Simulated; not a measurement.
# Ge4N4O2, a composed functional: a self-consistent calculation at fixed positions

Program: an electronic-structure code (development build), plane waves with its own PAW datasets. The cell is a known structure type with other elements put in, at an estimated volume, with no exact symmetry. It was generated, and needn't be a real material.

## Input

Lengths are in Å, energies in eV and positions fractional. Keys for the starting density, mixing and convergence are left out.

```yaml
crystal:
  lattice:
    - [4.62817506, 2.88748445, -0.11258192]
    - [4.60284576, -2.84645769, -0.01283745]
    - [0.0687202, 0.08852384, -5.26370064]
  atoms:
    - { symbol: Ge, position: [0.353199, 0.016669, 0.703045] }
    - { symbol: Ge, position: [0.678133, 0.000949, 0.183399] }
    - { symbol: Ge, position: [0.968511, 0.68808, 0.670375] }
    - { symbol: Ge, position: [0.01164, 0.316685, 0.132494] }
    - { symbol: "N", position: [0.329596, 0.041714, 0.328123] }
    - { symbol: "N", position: [0.675055, 0.947033, 0.856969] }
    - { symbol: "N", position: [0.897919, 0.656836, 0.311092] }
    - { symbol: "N", position: [0.046006, 0.345997, 0.862023] }
    - { symbol: O, position: [0.257496, 0.696351, 0.769686] }
    - { symbol: O, position: [0.719791, 0.236275, 0.26491] }
kpoints:
  mp_grid: { grid: [4, 4, 4], shift: [0.5, 0.0, 0.5] }
magnetization:
  spin_polarized: false
scf:
  occupations: { method: cold, width: 0.0403 }
  lower_state_search: "off"
hamiltonian:
  pseudopotentials: { kind: paw }
  xc: { exchange: r2scan, correlation: pbesol }
basis:
  ecutwfc: 500
```

## Result

- Free energy: -19911.3122 eV per cell, -1991.1312 eV per atom (its zero depends on the PAW datasets)
- Energy extrapolated to zero smearing: -19911.3122 eV per cell
- Valence electrons: 88
- k-points at the start of the run: 32
- Spin: not polarised

Electrons near each atom are the smooth valence density's integral over a sphere (radii in Å: Ge 1.40, N 1.02, O 0.95). The spheres may overlap, only waves up to 11 Å⁻¹ are summed, and the values aren't ionic charges.

| Atom | Electrons |
|---|---|
| Ge 1 | 13.43 |
| Ge 2 | 15.88 |
| Ge 3 | 14.16 |
| Ge 4 | 14.94 |
| N 5 | 4.89 |
| N 6 | 5.25 |
| N 7 | 5.04 |
| N 8 | 5.58 |
| O 9 | 5.76 |
| O 10 | 6.12 |

Long-wave Fourier components of the smooth valence density, as the integral over the cell of the density times exp(-iG·r), in electrons:

| h k l | d, Å | Re | Im |
|---|---|---|---|
| 0 0 1 | 5.260 | 5.70 | 0.76 |
| 1 0 0 | 4.887 | 13.2 | 3.96 |
| 0 1 0 | 4.851 | 16.0 | -1.06 |
| 1 1 0 | 4.614 | -27.6 | 3.04 |
| 1 0 1 | 3.659 | 24.4 | 6.27 |
| 0 1 -1 | 3.593 | 20.1 | -9.55 |
| 0 1 1 | 3.540 | -20.2 | -13.7 |
| 1 1 1 | 3.515 | -1.41 | -6.03 |
| 1 0 -1 | 3.506 | -17.6 | 5.35 |
| 1 1 -1 | 3.424 | -1.16 | -0.36 |
| 1 -1 0 | 2.866 | -24.5 | 1.27 |
| 2 1 0 | 2.720 | -27.3 | -1.96 |
| 1 2 0 | 2.701 | -27.3 | 1.21 |
| 0 0 2 | 2.630 | -32.2 | -14.7 |

This state isn't known to be the ground state.
